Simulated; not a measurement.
# Ir4Lu4Si4, r2SCAN: a self-consistent calculation at fixed positions

Program: an electronic-structure code (development build), plane waves with its own PAW datasets. The cell matches entry 1535246 of the Crystallography Open Database, at 0.991 times its volume per atom.

## Input

Lengths are in Å, energies in eV and positions fractional. Keys for the starting density, mixing and convergence are left out.

```yaml
crystal:
  lattice:
    - [6.61991604, 0.0, 0.0]
    - [0.0, 4.11651104, 0.0]
    - [0.0, 0.0, 7.40353863]
  atoms:
    - { symbol: Ir, position: [0.34135, 0.25, 0.43765] }
    - { symbol: Ir, position: [0.15865, 0.75, 0.93765] }
    - { symbol: Ir, position: [0.84135, 0.25, 0.06235] }
    - { symbol: Ir, position: [0.65865, 0.75, 0.56235] }
    - { symbol: Lu, position: [0.99114, 0.25, 0.6864] }
    - { symbol: Lu, position: [0.50886, 0.75, 0.1864] }
    - { symbol: Lu, position: [0.49114, 0.25, 0.8136] }
    - { symbol: Lu, position: [0.00886, 0.75, 0.3136] }
    - { symbol: Si, position: [0.206, 0.25, 0.1151] }
    - { symbol: Si, position: [0.294, 0.75, 0.6151] }
    - { symbol: Si, position: [0.706, 0.25, 0.3849] }
    - { symbol: Si, position: [0.794, 0.75, 0.8849] }
kpoints:
  mp_grid: { grid: [3, 5, 3], shift: [0.0, 0.0, 0.5] }
magnetization:
  spin_polarized: false
scf:
  occupations: { method: fermi_dirac }
  lower_state_search: "off"
hamiltonian:
  pseudopotentials: { kind: paw }
  xc: r2scan
basis:
  ecutwfc: 500
```

## Result

- Free energy: -109340.2696 eV per cell, -9111.6891 eV per atom (its zero depends on the PAW datasets)
- Energy extrapolated to zero smearing: -109340.2060 eV per cell
- Valence electrons: 184
- k-points at the start of the run: 12
- Spin: not polarised

Electrons near each atom are the smooth valence density's integral over a sphere (radii in Å: Ir 1.40, Lu 1.40, Si 1.40). The spheres may overlap, only waves up to 11 Å⁻¹ are summed, and the values aren't ionic charges.

| Atom | Electrons |
|---|---|
| Ir 1 | 16.24 |
| Ir 2 | 16.24 |
| Ir 3 | 16.24 |
| Ir 4 | 16.24 |
| Lu 5 | 23.03 |
| Lu 6 | 23.03 |
| Lu 7 | 23.03 |
| Lu 8 | 23.03 |
| Si 9 | 3.85 |
| Si 10 | 3.85 |
| Si 11 | 3.85 |
| Si 12 | 3.85 |

Long-wave Fourier components of the smooth valence density, as its integral over the cell times exp(-iG·r), in electrons:

| h k l | d, Å | Re | Im |
|---|---|---|---|
| 1 0 1 | 4.935 | -3.21 | 0.00 |
| 1 0 -1 | 4.935 | -3.21 | 0.00 |
| 0 0 2 | 3.702 | -19.0 | 0.00 |
| 0 1 1 | 3.598 | 47.5 | 0.00 |
| 0 1 -1 | 3.598 | -47.5 | 0.00 |
| 2 0 0 | 3.310 | 49.3 | 0.00 |
| 1 0 2 | 3.231 | 23.2 | 0.00 |
| 1 0 -2 | 3.231 | -23.2 | 0.00 |
| 1 1 1 | 3.161 | 27.6 | 0.00 |
| 1 1 -1 | 3.161 | 27.6 | 0.00 |
| 1 -1 1 | 3.161 | -27.6 | 0.00 |
| 1 -1 -1 | 3.161 | -27.6 | 0.00 |
| 2 0 1 | 3.022 | 5.36 | 0.00 |
| 2 0 -1 | 3.022 | -5.36 | 0.00 |

This state isn't known to be the ground state.
